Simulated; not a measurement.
# Os6As4Yb, r2SCAN: a self-consistent calculation at fixed positions

Program: an electronic-structure code (development build), plane waves with its own PAW datasets. The cell is a known structure type with other elements put in, at an estimated volume. It was generated, and needn't be a real material.

## Input

Lengths are in Å, energies in eV and positions fractional. Keys for the starting density, mixing and convergence are left out.

```yaml
crystal:
  lattice:
    - [7.182178, 0.0, 0.0]
    - [-3.591089, 6.219949, 0.0]
    - [0.0, 0.0, 3.74159]
  atoms:
    - { symbol: Os, position: [0.1996, 0.8004, 0.5] }
    - { symbol: Os, position: [0.6008, 0.8004, 0.5] }
    - { symbol: Os, position: [0.1996, 0.3992, 0.5] }
    - { symbol: As, position: [0.8119, 0.1881, 0.5] }
    - { symbol: As, position: [0.3762, 0.1881, 0.5] }
    - { symbol: As, position: [0.8119, 0.6238, 0.5] }
    - { symbol: As, position: [0.3333, 0.6667, 0.0] }
    - { symbol: Yb, position: [0.0, 0.0, 0.0] }
    - { symbol: Os, position: [0.5345, 0.4655, 0.0] }
    - { symbol: Os, position: [0.931, 0.4655, 0.0] }
    - { symbol: Os, position: [0.5345, 0.069, 0.0] }
kpoints:
  mp_grid: { grid: [3, 3, 5], shift: [0.0, 0.0, 0.0] }
magnetization:
  spin_polarized: false
scf:
  occupations: { method: gaussian, width: 0.0377 }
  lower_state_search: standard
hamiltonian:
  pseudopotentials: { kind: paw }
  xc: r2scan
basis:
  ecutwfc: 500
```

## Result

- Free energy: -101649.6090 eV per cell, -9240.8735 eV per atom (its zero depends on the PAW datasets)
- Energy extrapolated to zero smearing: -101649.6045 eV per cell
- Valence electrons: 180
- k-points at the start of the run: 12
- Spin: not polarised

Electrons near each atom are the smooth valence density's integral over a sphere (radii in Å: Os 1.40, As 1.40, Yb 1.40). The spheres may overlap, only waves up to 11 Å⁻¹ are summed, and the values aren't ionic charges.

| Atom | Electrons |
|---|---|
| Os 1 | 15.21 |
| Os 2 | 15.21 |
| Os 3 | 15.21 |
| As 4 | 14.80 |
| As 5 | 14.80 |
| As 6 | 14.80 |
| As 7 | 15.11 |
| Yb 8 | 22.13 |
| Os 9 | 15.10 |
| Os 10 | 15.10 |
| Os 11 | 15.10 |

Long-wave Fourier components of the smooth valence density, as its integral over the cell times exp(-iG·r), in electrons:

| h k l | d, Å | Re | Im |
|---|---|---|---|
| 1 0 0 | 6.220 | -1.57 | -2.57 |
| 0 1 0 | 6.220 | -1.57 | 2.57 |
| 1 -1 0 | 6.220 | -1.58 | 2.57 |
| 0 0 1 | 3.742 | -4.41 | 0.00 |
| 1 1 0 | 3.591 | 6.76 | 0.00 |
| 2 -1 0 | 3.591 | 6.76 | 0.01 |
| 1 -2 0 | 3.591 | 6.76 | 0.01 |
| 1 0 1 | 3.206 | 2.91 | -0.07 |
| 1 0 -1 | 3.206 | 2.91 | -0.07 |
| 0 1 1 | 3.206 | 2.91 | 0.07 |
| 0 1 -1 | 3.206 | 2.91 | 0.07 |
| 1 -1 1 | 3.206 | 2.90 | 0.07 |
| 1 -1 -1 | 3.206 | 2.90 | 0.07 |
| 2 0 0 | 3.110 | 7.96 | 12.4 |

This state isn't known to be the ground state.
